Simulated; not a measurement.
# Ir2, a composed functional: a self-consistent calculation at fixed positions

Program: an electronic-structure code (development build), plane waves with its own PAW datasets. The system is an isolated atom, molecule or cluster in a periodic box.

## Input

Lengths are in Å, energies in eV and positions fractional. Keys for the starting density, mixing and convergence are left out.

```yaml
crystal:
  lattice:
    - [12.612519, 0.0, 0.0]
    - [0.0, 11.080712, 0.0]
    - [0.0, 0.0, 14.31624]
  atoms:
    - { symbol: Ir, position: [0.251996, 0.527274, 0.338149] }
    - { symbol: Ir, position: [0.198569, 0.510514, 0.584913] }
kpoints:
  mp_grid: { grid: [1, 1, 1], shift: [0.0, 0.0, 0.0] }
magnetization:
  spin_polarized: false
scf:
  occupations: { method: fermi_dirac }
  lower_state_search: "off"
hamiltonian:
  pseudopotentials: { kind: paw }
  xc: { exchange: pbe, correlation: pbe }
basis:
  ecutwfc: 420
```

## Result

- Free energy: -23855.4930 eV per cell, -11927.7465 eV per atom (its zero depends on the PAW datasets)
- Energy extrapolated to zero smearing: -23855.0306 eV per cell
- Valence electrons: 34
- k-points at the start of the run: 1
- Spin: not polarised

Electrons near each atom are the smooth valence density's integral over a sphere (radii in Å: Ir 1.40). The spheres may overlap, only waves up to 11 Å⁻¹ are summed, and the values aren't ionic charges.

| Atom | Electrons |
|---|---|
| Ir 1 | 15.28 |
| Ir 2 | 15.28 |

Long-wave Fourier components of the smooth valence density, as its integral over the cell times exp(-iG·r), in electrons:

| h k l | d, Å | Re | Im |
|---|---|---|---|
| 0 0 1 | 14.316 | -23.1 | -5.68 |
| 1 0 0 | 12.613 | 5.00 | -31.9 |
| 0 1 0 | 11.081 | -32.2 | 3.84 |
| 1 0 1 | 9.464 | -10.2 | 24.2 |
| 1 0 -1 | 9.464 | 1.63 | 18.8 |
| 0 1 1 | 8.763 | 23.6 | 2.92 |
| 0 1 -1 | 8.763 | 20.1 | -7.58 |
| 1 1 0 | 8.324 | -1.12 | 30.6 |
| 1 -1 0 | 8.324 | -8.43 | 30.0 |
| 1 1 1 | 7.196 | 7.15 | -25.0 |
| 1 1 -1 | 7.196 | -3.41 | -16.4 |
| 1 -1 1 | 7.196 | 11.9 | -21.0 |
| 1 -1 -1 | 7.196 | 0.62 | -19.3 |
| 0 0 2 | 7.158 | 0.76 | 0.40 |

This state isn't known to be the ground state.
